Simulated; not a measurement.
# Rb4P6, PBE: a self-consistent calculation at fixed positions

Program: an electronic-structure code (development build), plane waves with its own PAW datasets. The cell is strained, with displaced atoms. It was generated, and needn't be a real material.

## Input

Lengths are in Å, energies in eV and positions fractional. Keys for the starting density, mixing and convergence are left out.

```yaml
crystal:
  lattice:
    - [-4.679077, -0.045231, 4.27299]
    - [4.956338, 0.064412, 4.56967]
    - [0.221815, 7.293623, 4.436902]
  atoms:
    - { symbol: Rb, position: [0.715805, 0.280473, 0.996873] }
    - { symbol: Rb, position: [0.287334, 0.724375, 0.990154] }
    - { symbol: Rb, position: [0.746002, 0.248828, 0.500149] }
    - { symbol: Rb, position: [0.243034, 0.740645, 0.510487] }
    - { symbol: P, position: [0.140095, 0.136228, 0.139081] }
    - { symbol: P, position: [0.293223, 0.284092, 0.853226] }
    - { symbol: P, position: [0.869045, 0.867312, 0.84924] }
    - { symbol: P, position: [0.715723, 0.716324, 0.146315] }
    - { symbol: P, position: [0.851759, 0.845239, 0.296246] }
    - { symbol: P, position: [0.139716, 0.13949, 0.712521] }
kpoints:
  mp_grid: { grid: [3, 3, 3], shift: [0.5, 0.0, 0.0] }
magnetization:
  spin_polarized: false
scf:
  occupations: { method: fermi_dirac }
  lower_state_search: "off"
hamiltonian:
  pseudopotentials: { kind: paw }
  xc: pbe
basis:
  ecutwfc: 420
```

## Result

- Free energy: -17607.7621 eV per cell, -1760.7762 eV per atom (its zero depends on the PAW datasets)
- Energy extrapolated to zero smearing: -17607.7609 eV per cell
- Valence electrons: 66
- k-points at the start of the run: 14
- Spin: not polarised

Electrons near each atom are the smooth valence density's integral over a sphere (radii in Å: Rb 1.40, P 1.39). The spheres may overlap, only waves up to 11 Å⁻¹ are summed, and the values aren't ionic charges.

| Atom | Electrons |
|---|---|
| Rb 1 | 7.49 |
| Rb 2 | 7.49 |
| Rb 3 | 7.46 |
| Rb 4 | 7.46 |
| P 5 | 4.78 |
| P 6 | 4.78 |
| P 7 | 4.85 |
| P 8 | 4.74 |
| P 9 | 4.70 |
| P 10 | 4.81 |

Long-wave Fourier components of the smooth valence density, as its integral over the cell times exp(-iG·r), in electrons:

| h k l | d, Å | Re | Im |
|---|---|---|---|
| 0 0 1 | 7.283 | 8.25 | 1.36 |
| 0 1 1 | 6.141 | 5.72 | 0.01 |
| 0 1 0 | 6.057 | 5.49 | 0.17 |
| 1 0 0 | 5.819 | 5.04 | 0.04 |
| 1 0 1 | 5.766 | 5.47 | -0.21 |
| 1 -1 0 | 4.810 | -3.97 | -0.53 |
| 1 1 1 | 4.415 | -5.00 | 0.26 |
| 1 -1 -1 | 4.056 | 6.31 | 0.46 |
| 1 -1 1 | 3.972 | 5.97 | -0.78 |
| 0 1 2 | 3.969 | -6.65 | -0.44 |
| 0 1 -1 | 3.901 | -5.75 | -0.52 |
| 1 0 -1 | 3.872 | -7.77 | -0.39 |
| 1 0 2 | 3.825 | -7.03 | -0.33 |
| 1 1 2 | 3.781 | 13.6 | 0.46 |

This state isn't known to be the ground state.
